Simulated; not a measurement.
# Sb2Pd2, a composed functional: a self-consistent calculation at fixed positions

Program: an electronic-structure code (development build), plane waves with its own PAW datasets. The cell is strained, with displaced atoms. It was generated, and needn't be a real material.

## Input

Lengths are in Å, energies in eV and positions fractional. Keys for the starting density, mixing and convergence are left out.

```yaml
crystal:
  lattice:
    - [1.978527, 3.463566, 0.091669]
    - [-1.783303, 3.350854, 0.123738]
    - [-0.043818, 0.169925, 5.433027]
  atoms:
    - { symbol: Sb, position: [0.326269, 0.319344, 0.222149] }
    - { symbol: Sb, position: [0.611671, 0.700192, 0.755933] }
    - { symbol: Pd, position: [0.010764, 0.983045, 0.014343] }
    - { symbol: Pd, position: [0.982813, 0.977512, 0.49919] }
kpoints:
  mp_grid: { grid: [5, 6, 4], shift: [0.0, 0.5, 0.5] }
magnetization:
  spin_polarized: false
scf:
  occupations: { method: fermi_dirac }
  lower_state_search: "off"
hamiltonian:
  pseudopotentials: { kind: paw }
  xc: { exchange: slater, correlation: lyp }
basis:
  ecutwfc: 420
```

## Result

- Free energy: -26128.5610 eV per cell, -6532.1402 eV per atom (its zero depends on the PAW datasets)
- Energy extrapolated to zero smearing: -26128.5349 eV per cell
- Valence electrons: 66
- k-points at the start of the run: 60
- Spin: not polarised

Electrons near each atom are the smooth valence density's integral over a sphere (radii in Å: Sb 1.40, Pd 1.40). The spheres may overlap, only waves up to 11 Å⁻¹ are summed, and the values aren't ionic charges.

| Atom | Electrons |
|---|---|
| Sb 1 | 13.52 |
| Sb 2 | 13.42 |
| Pd 3 | 17.99 |
| Pd 4 | 17.69 |

Long-wave Fourier components of the smooth valence density, as its integral over the cell times exp(-iG·r), in electrons:

| h k l | d, Å | Re | Im |
|---|---|---|---|
| 0 0 1 | 5.424 | 2.53 | -1.30 |
| 1 1 0 | 3.398 | 15.4 | 2.34 |
| 1 0 0 | 3.373 | 13.3 | -1.85 |
| 0 1 0 | 3.208 | 17.4 | 3.47 |
| 1 1 1 | 2.966 | 14.3 | -0.66 |
| 1 0 1 | 2.883 | -14.0 | -6.82 |
| 1 0 -1 | 2.847 | 12.0 | 0.59 |
| 0 1 1 | 2.819 | -16.1 | -1.55 |
| 1 1 -1 | 2.800 | -15.0 | -2.24 |
| 0 0 2 | 2.712 | 5.50 | -4.01 |
| 0 1 -1 | 2.707 | 14.1 | -1.22 |
| 1 1 2 | 2.189 | 24.8 | 3.30 |
| 1 0 2 | 2.128 | 21.1 | 0.76 |
| 0 1 2 | 2.120 | 17.9 | 0.79 |

This state isn't known to be the ground state.
